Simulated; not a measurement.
# O6B4, PBE: a self-consistent calculation at fixed positions

Program: an electronic-structure code (development build), plane waves with its own PAW datasets. The cell matches entry 2105403 of the Crystallography Open Database, at 1.008 times its volume per atom.

## Input

Lengths are in Å, energies in eV and positions fractional. Keys for the starting density, mixing and convergence are left out.

```yaml
crystal:
  lattice:
    - [2.31237779, 3.91144242, 0.0]
    - [2.31237779, -3.91144242, 0.0]
    - [0.0, 0.0, -4.13952217]
  atoms:
    - { symbol: O, position: [0.2475, 0.2475, 0.5] }
    - { symbol: O, position: [0.7525, 0.7525, 0.0] }
    - { symbol: O, position: [0.6609, 0.0787, 0.4198] }
    - { symbol: O, position: [0.3391, 0.9213, 0.9198] }
    - { symbol: O, position: [0.9213, 0.3391, 0.9198] }
    - { symbol: O, position: [0.0787, 0.6609, 0.4198] }
    - { symbol: B, position: [0.3252, 0.996, 0.5665] }
    - { symbol: B, position: [0.6748, 0.004, 0.0665] }
    - { symbol: B, position: [0.004, 0.6748, 0.0665] }
    - { symbol: B, position: [0.996, 0.3252, 0.5665] }
kpoints:
  mp_grid: { grid: [5, 5, 4], shift: [0.5, 0.5, 0.5] }
magnetization:
  spin_polarized: false
scf:
  occupations: { method: methfessel_paxton, width: 0.019 }
hamiltonian:
  pseudopotentials: { kind: paw }
  xc: pbe
basis:
  ecutwfc: 420
```

## Result

- Free energy: -4036.8047 eV per cell, -403.6805 eV per atom (its zero depends on the PAW datasets)
- Energy extrapolated to zero smearing: -4036.8047 eV per cell
- Valence electrons: 48
- k-points at the start of the run: 18
- Spin: not polarised

Electrons near each atom are the smooth valence density's integral over a sphere (radii in Å: O 0.95, B 1.15). The spheres may overlap, only waves up to 11 Å⁻¹ are summed, and the values aren't ionic charges.

| Atom | Electrons |
|---|---|
| O 1 | 6.08 |
| O 2 | 6.08 |
| O 3 | 6.05 |
| O 4 | 6.05 |
| O 5 | 6.05 |
| O 6 | 6.05 |
| B 7 | 5.01 |
| B 8 | 5.01 |
| B 9 | 5.01 |
| B 10 | 5.01 |

Long-wave Fourier components of the smooth valence density, as its integral over the cell times exp(-iG·r), in electrons:

| h k l | d, Å | Re | Im |
|---|---|---|---|
| 0 1 0 | 3.981 | 5.45 | 0.00 |
| 1 0 0 | 3.981 | 5.45 | 0.00 |
| 1 -1 0 | 3.911 | -10.2 | 0.00 |
| 0 1 1 | 2.869 | 2.31 | 7.59 |
| 0 1 -1 | 2.869 | -2.31 | 7.59 |
| 1 0 1 | 2.869 | 2.31 | 7.59 |
| 1 0 -1 | 2.869 | -2.31 | 7.59 |
| 1 1 0 | 2.312 | -9.52 | 0.00 |
| 1 -2 0 | 2.271 | -8.12 | 0.00 |
| 2 -1 0 | 2.271 | -8.12 | 0.00 |
| 0 0 2 | 2.070 | 14.9 | 9.37 |
| 1 1 1 | 2.019 | 6.86 | -9.04 |
| 1 1 -1 | 2.019 | -6.86 | -9.04 |
| 1 -2 1 | 1.991 | 3.64 | -10.2 |

This state isn't known to be the ground state.
